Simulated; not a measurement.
# NaZn4As3, PBE: a self-consistent calculation at fixed positions

Program: an electronic-structure code (development build), plane waves with its own PAW datasets. The cell is strained, with displaced atoms. It was generated, and needn't be a real material.

## Input

Lengths are in Å, energies in eV and positions fractional. Keys for the starting density, mixing and convergence are left out.

```yaml
crystal:
  lattice:
    - [2.081742, 3.617073, 0.004692]
    - [-2.080838, 3.616551, 0.008517]
    - [-0.01035, -2.391173, 10.942456]
  atoms:
    - { symbol: Na, position: [0.491669, 0.482208, 0.493879] }
    - { symbol: Zn, position: [0.087085, 0.078792, 0.281096] }
    - { symbol: Zn, position: [0.941851, 0.888848, 0.727894] }
    - { symbol: Zn, position: [0.322832, 0.294855, 0.900371] }
    - { symbol: Zn, position: [0.706924, 0.716026, 0.095381] }
    - { symbol: As, position: [0.234252, 0.238523, 0.671304] }
    - { symbol: As, position: [0.810706, 0.767967, 0.327151] }
    - { symbol: As, position: [0.027887, 0.994264, 0.011994] }
kpoints:
  mp_grid: { grid: [5, 5, 2], shift: [0.0, 0.0, 0.0] }
magnetization:
  spin_polarized: false
scf:
  occupations: { method: fermi_dirac }
  lower_state_search: "off"
hamiltonian:
  pseudopotentials: { kind: paw }
  xc: pbe
basis:
  ecutwfc: 420
```

## Result

- Free energy: -29332.6568 eV per cell, -3666.5821 eV per atom (its zero depends on the PAW datasets)
- Energy extrapolated to zero smearing: -29332.6405 eV per cell
- Valence electrons: 102
- k-points at the start of the run: 26
- Spin: not polarised

Electrons near each atom are the smooth valence density's integral over a sphere (radii in Å: Na 1.40, Zn 1.40, As 1.40). The spheres may overlap, only waves up to 11 Å⁻¹ are summed, and the values aren't ionic charges.

| Atom | Electrons |
|---|---|
| Na 1 | 8.27 |
| Zn 2 | 11.34 |
| Zn 3 | 11.28 |
| Zn 4 | 11.15 |
| Zn 5 | 11.24 |
| As 6 | 14.22 |
| As 7 | 14.27 |
| As 8 | 14.17 |

Long-wave Fourier components of the smooth valence density, as its integral over the cell times exp(-iG·r), in electrons:

| h k l | d, Å | Re | Im |
|---|---|---|---|
| 0 0 1 | 10.947 | 7.22 | -1.13 |
| 0 0 2 | 5.473 | -6.59 | -0.18 |
| 0 0 3 | 3.649 | 30.5 | -4.00 |
| 1 1 -1 | 3.594 | 15.7 | -0.80 |
| 0 1 0 | 3.587 | 16.8 | 1.29 |
| 1 0 0 | 3.587 | 19.2 | -3.96 |
| 1 1 0 | 3.535 | -8.61 | 5.03 |
| 1 0 -1 | 3.524 | -13.0 | 3.42 |
| 0 1 -1 | 3.521 | -8.74 | 3.92 |
| 0 1 1 | 3.307 | 29.6 | -0.70 |
| 1 1 -2 | 3.305 | 25.8 | -3.80 |
| 1 0 1 | 3.304 | 27.1 | -3.33 |
| 1 1 1 | 3.173 | -14.7 | -3.74 |
| 1 0 -2 | 3.162 | -16.8 | 0.45 |

This state isn't known to be the ground state.
